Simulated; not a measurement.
# K2Sb2O6, r2SCAN with spin-orbit coupling: a self-consistent calculation at fixed positions

Program: an electronic-structure code (development build), plane waves with its own PAW datasets. The cell is strained, with displaced atoms. It was generated, and needn't be a real material.

## Input

Lengths are in Å, energies in eV and positions fractional. Keys for the starting density, mixing and convergence are left out.

```yaml
crystal:
  lattice:
    - [2.093961, -4.901756, -0.00804]
    - [2.070667, -2.019476, -4.476345]
    - [4.729504, 4.926473, 0.05934]
  atoms:
    - { symbol: K, position: [0.718831, 0.644468, 0.072213] }
    - { symbol: K, position: [0.277848, 0.35652, 0.923677] }
    - { symbol: Sb, position: [0.327569, 0.835972, 0.483653] }
    - { symbol: Sb, position: [0.676721, 0.157421, 0.511792] }
    - { symbol: O, position: [0.739234, 0.769942, 0.659263] }
    - { symbol: O, position: [0.142524, 0.091466, 0.665025] }
    - { symbol: O, position: [0.422618, 0.478664, 0.656922] }
    - { symbol: O, position: [0.248649, 0.235265, 0.338616] }
    - { symbol: O, position: [0.845411, 0.917354, 0.330554] }
    - { symbol: O, position: [0.555481, 0.526252, 0.332389] }
kpoints:
  mp_grid: { grid: [4, 4, 3], shift: [0.5, 0.5, 0.5] }
magnetization:
  noncollinear: true
  spin_orbit: true
scf:
  occupations: { method: gaussian, width: 0.015 }
hamiltonian:
  pseudopotentials: { kind: paw_fr }
  xc: r2scan
basis:
  ecutwfc: 500
```

## Result

- Free energy: -19471.4890 eV per cell, -1947.1489 eV per atom (its zero depends on the PAW datasets)
- Energy extrapolated to zero smearing: -19471.4890 eV per cell
- Valence electrons: 84
- k-points at the start of the run: 24
- Spin: spinor wavefunctions, with every site's spin moment under 0.01 μB

Electrons near each atom are the smooth valence density's integral over a sphere (radii in Å: K 1.40, Sb 1.40, O 0.95). The spheres may overlap, only waves up to 11 Å⁻¹ are summed, and the values aren't ionic charges.

| Atom | Electrons |
|---|---|
| K 1 | 7.95 |
| K 2 | 7.95 |
| Sb 3 | 13.81 |
| Sb 4 | 13.81 |
| O 5 | 5.80 |
| O 6 | 5.74 |
| O 7 | 5.75 |
| O 8 | 5.77 |
| O 9 | 5.77 |
| O 10 | 5.76 |

Long-wave Fourier components of the smooth valence density, as its integral over the cell times exp(-iG·r), in electrons:

| h k l | d, Å | Re | Im |
|---|---|---|---|
| 0 0 1 | 6.113 | -29.5 | -0.51 |
| 0 1 0 | 4.482 | 3.16 | 0.15 |
| 1 1 0 | 4.471 | 1.75 | 0.28 |
| 1 0 -1 | 4.465 | 3.64 | -0.22 |
| 1 1 -1 | 4.138 | -15.5 | 0.21 |
| 1 0 0 | 4.125 | -15.8 | -0.34 |
| 0 1 1 | 4.097 | -14.6 | -0.16 |
| 0 1 -1 | 3.270 | -18.1 | 0.08 |
| 1 0 -2 | 3.243 | -18.2 | 0.45 |
| 1 1 1 | 3.241 | -17.0 | -0.86 |
| 0 0 2 | 3.056 | 10.7 | 0.20 |
| 1 1 -2 | 2.883 | 10.6 | -0.16 |
| 1 0 1 | 2.876 | 12.3 | 0.65 |
| 0 1 2 | 2.853 | 11.1 | 0.48 |

This state isn't known to be the ground state.
